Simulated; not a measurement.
# ZnPtC6N6, r2SCAN: a self-consistent calculation at fixed positions

Program: an electronic-structure code (development build), plane waves with its own PAW datasets. The cell is strained, with displaced atoms. It was generated, and needn't be a real material.

## Input

Lengths are in Å, energies in eV and positions fractional. Keys for the starting density, mixing and convergence are left out.

```yaml
crystal:
  lattice:
    - [0.01106268, 5.15771323, 5.15294345]
    - [5.16330961, 0.00417628, 5.15982985]
    - [5.17660861, 5.17789864, -0.00912273]
  atoms:
    - { symbol: Zn, position: [0.48804923, 0.48805787, 0.50561734] }
    - { symbol: Pt, position: [0.01009966, 0.99578078, 0.01106906] }
    - { symbol: C, position: [0.19292692, 0.18493981, 0.80070674] }
    - { symbol: C, position: [0.81449845, 0.78588114, 0.19534576] }
    - { symbol: C, position: [0.80977546, 0.18902981, 0.2079079] }
    - { symbol: C, position: [0.20488345, 0.82846882, 0.79471432] }
    - { symbol: C, position: [0.17348661, 0.82770009, 0.18856743] }
    - { symbol: C, position: [0.79463699, 0.20359033, 0.8075315] }
    - { symbol: "N", position: [0.29431269, 0.26546736, 0.71731912] }
    - { symbol: "N", position: [0.71298928, 0.67487746, 0.28781146] }
    - { symbol: "N", position: [0.72816576, 0.29526095, 0.27455694] }
    - { symbol: "N", position: [0.29377085, 0.70184933, 0.69376448] }
    - { symbol: "N", position: [0.30198083, 0.71553251, 0.29579974] }
    - { symbol: "N", position: [0.70632307, 0.31299984, 0.68315488] }
kpoints:
  mp_grid: { grid: [3, 3, 3], shift: [0.0, 0.0, 0.5] }
magnetization:
  spin_polarized: false
scf:
  occupations: { method: fermi_dirac }
  lower_state_search: "off"
hamiltonian:
  pseudopotentials: { kind: paw }
  xc: r2scan
basis:
  ecutwfc: 500
```

## Result

- Free energy: -19664.6621 eV per cell, -1404.6187 eV per atom (its zero depends on the PAW datasets)
- Energy extrapolated to zero smearing: -19664.6621 eV per cell
- Valence electrons: 84
- k-points at the start of the run: 14
- Spin: not polarised

Electrons near each atom are the smooth valence density's integral over a sphere (radii in Å: Zn 1.40, Pt 1.40, C 1.06, N 1.02). The spheres may overlap, only waves up to 11 Å⁻¹ are summed, and the values aren't ionic charges.

| Atom | Electrons |
|---|---|
| Zn 1 | 11.53 |
| Pt 2 | 18.09 |
| C 3 | 5.72 |
| C 4 | 4.87 |
| C 5 | 5.83 |
| C 6 | 4.56 |
| C 7 | 4.79 |
| C 8 | 4.81 |
| N 9 | 5.96 |
| N 10 | 5.49 |
| N 11 | 6.07 |
| N 12 | 5.25 |
| N 13 | 5.21 |
| N 14 | 5.48 |

Long-wave Fourier components of the smooth valence density, as its integral over the cell times exp(-iG·r), in electrons:

| h k l | d, Å | Re | Im |
|---|---|---|---|
| 0 0 1 | 5.979 | 3.88 | -1.14 |
| 1 1 1 | 5.965 | 3.14 | -3.31 |
| 0 1 0 | 5.958 | 4.47 | -0.88 |
| 1 0 0 | 5.948 | 5.17 | -1.35 |
| 1 0 1 | 5.166 | 43.8 | -2.85 |
| 0 1 1 | 5.164 | 43.1 | 0.68 |
| 1 1 0 | 5.161 | 43.0 | -2.80 |
| 1 1 2 | 3.661 | 14.1 | -0.56 |
| 0 1 -1 | 3.657 | 13.8 | 0.92 |
| 1 0 -1 | 3.651 | 12.3 | 2.35 |
| 1 2 1 | 3.650 | 14.4 | -3.31 |
| 2 1 1 | 3.645 | 13.9 | -2.46 |
| 1 -1 0 | 3.644 | 13.8 | -4.01 |
| 1 0 2 | 3.122 | 3.00 | -2.59 |

This state isn't known to be the ground state.
